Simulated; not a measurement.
# Fe4O8H4, PBE +U: a self-consistent calculation at fixed positions

Program: an electronic-structure code (development build), plane waves with its own PAW datasets. The cell is a slab in vacuum. It was generated, and needn't be a real material.

## Input

Lengths are in Å, energies in eV and positions fractional. Keys for the starting density, mixing and convergence are left out.

```yaml
crystal:
  lattice:
    - [9.964, 0.0, 0.0]
    - [0.026497, -4.549147, 0.0]
    - [0.0, 0.0, 18.60444971]
  atoms:
    - { symbol: Fe, position: [0.853797, 0.026219, 0.45687995], spin: 4.0 }
    - { symbol: Fe, position: [0.642549, 0.527544, 0.53661893], spin: -4.0 }
    - { symbol: Fe, position: [0.351856, 0.444294, 0.46311597], spin: 4.0 }
    - { symbol: Fe, position: [0.148871, 0.983499, 0.54282583], spin: -4.0 }
    - { symbol: O, position: [0.210553, 0.707332, 0.4628334] }
    - { symbol: O, position: [0.291474, 0.219103, 0.5420791] }
    - { symbol: O, position: [0.698709, 0.819476, 0.457616] }
    - { symbol: O, position: [0.785767, 0.283902, 0.54263162] }
    - { symbol: O, position: [0.053412, 0.208628, 0.4604728] }
    - { symbol: O, position: [0.458415, 0.695352, 0.53627033] }
    - { symbol: O, position: [0.547809, 0.282289, 0.46098551] }
    - { symbol: O, position: [0.949258, 0.794099, 0.53403208] }
    - { symbol: H, position: [0.084747, 0.424903, 0.4623236] }
    - { symbol: H, position: [0.412005, 0.917933, 0.54146443] }
    - { symbol: H, position: [0.576528, 0.125518, 0.45725477] }
    - { symbol: H, position: [0.907412, 0.620647, 0.54312005] }
kpoints:
  mp_grid: { grid: [2, 4, 1], shift: [0.0, 0.5, 0.0] }
magnetization:
  spin_polarized: true
scf:
  occupations: { method: methfessel_paxton, width: 0.1251 }
hamiltonian:
  pseudopotentials: { kind: paw }
  xc: pbe
  hubbard:
    sites: [{ species: Fe, l: d, u_eff: 6.82 }]
    projectors: all-electron-ortho-atomic
efield:
  axis: 3
  dipole_correction: true
  amplitude: 0.029
basis:
  ecutwfc: 420
```

## Result

- Free energy: -22503.3902 eV per cell, -1406.4619 eV per atom (its zero depends on the PAW datasets)
- Energy extrapolated to zero smearing: -22503.3902 eV per cell
- Valence electrons: 116
- k-points at the start of the run: 4
- Spin: collinear
- Total spin moment of the cell: about 0.0 μB

Electrons near each atom are the smooth valence density's integral over a sphere (radii in Å: Fe 1.40, O 0.95, H 0.66). The spheres may overlap, only waves up to 11 Å⁻¹ are summed, and the values aren't ionic charges. The spin moments are the program's own, from other spheres that don't overlap.

| Atom | Electrons | Spin moment, μB |
|---|---|---|
| Fe 1 | 15.39 | 3.62 |
| Fe 2 | 15.59 | -3.65 |
| Fe 3 | 15.57 | 3.68 |
| Fe 4 | 15.44 | -3.60 |
| O 5 | 5.62 | 0.07 |
| O 6 | 5.70 | -0.09 |
| O 7 | 5.62 | 0.15 |
| O 8 | 5.62 | -0.11 |
| O 9 | 5.76 | -0.05 |
| O 10 | 5.74 | 0.03 |
| O 11 | 6.05 | -0.01 |
| O 12 | 5.89 | 0.03 |
| H 13 | 0.90 | 0.00 |
| H 14 | 0.74 | 0.00 |
| H 15 | 1.75 | 0.00 |
| H 16 | 1.21 | 0.00 |

Long-wave Fourier components of the smooth valence density, as its integral over the cell times exp(-iG·r), in electrons:

| h k l | d, Å | Re | Im |
|---|---|---|---|
| 0 0 1 | 18.604 | -111 | -0.16 |
| 1 0 0 | 9.964 | -1.19 | -0.37 |
| 0 0 2 | 9.302 | 97.9 | 0.29 |
| 1 0 1 | 8.784 | 2.21 | 0.29 |
| 1 0 -1 | 8.784 | 0.34 | 0.53 |
| 1 0 2 | 6.800 | -3.15 | -0.31 |
| 1 0 -2 | 6.800 | 0.13 | -0.74 |
| 0 0 3 | 6.202 | -78.0 | -0.36 |
| 1 0 3 | 5.265 | 3.78 | 0.39 |
| 1 0 -3 | 5.265 | -0.09 | 0.94 |
| 2 0 0 | 4.982 | -14.0 | -1.38 |
| 2 0 1 | 4.812 | 19.3 | 0.95 |
| 2 0 -1 | 4.812 | 7.38 | 1.68 |
| 0 0 4 | 4.651 | 54.3 | 0.37 |

This state isn't known to be the ground state.
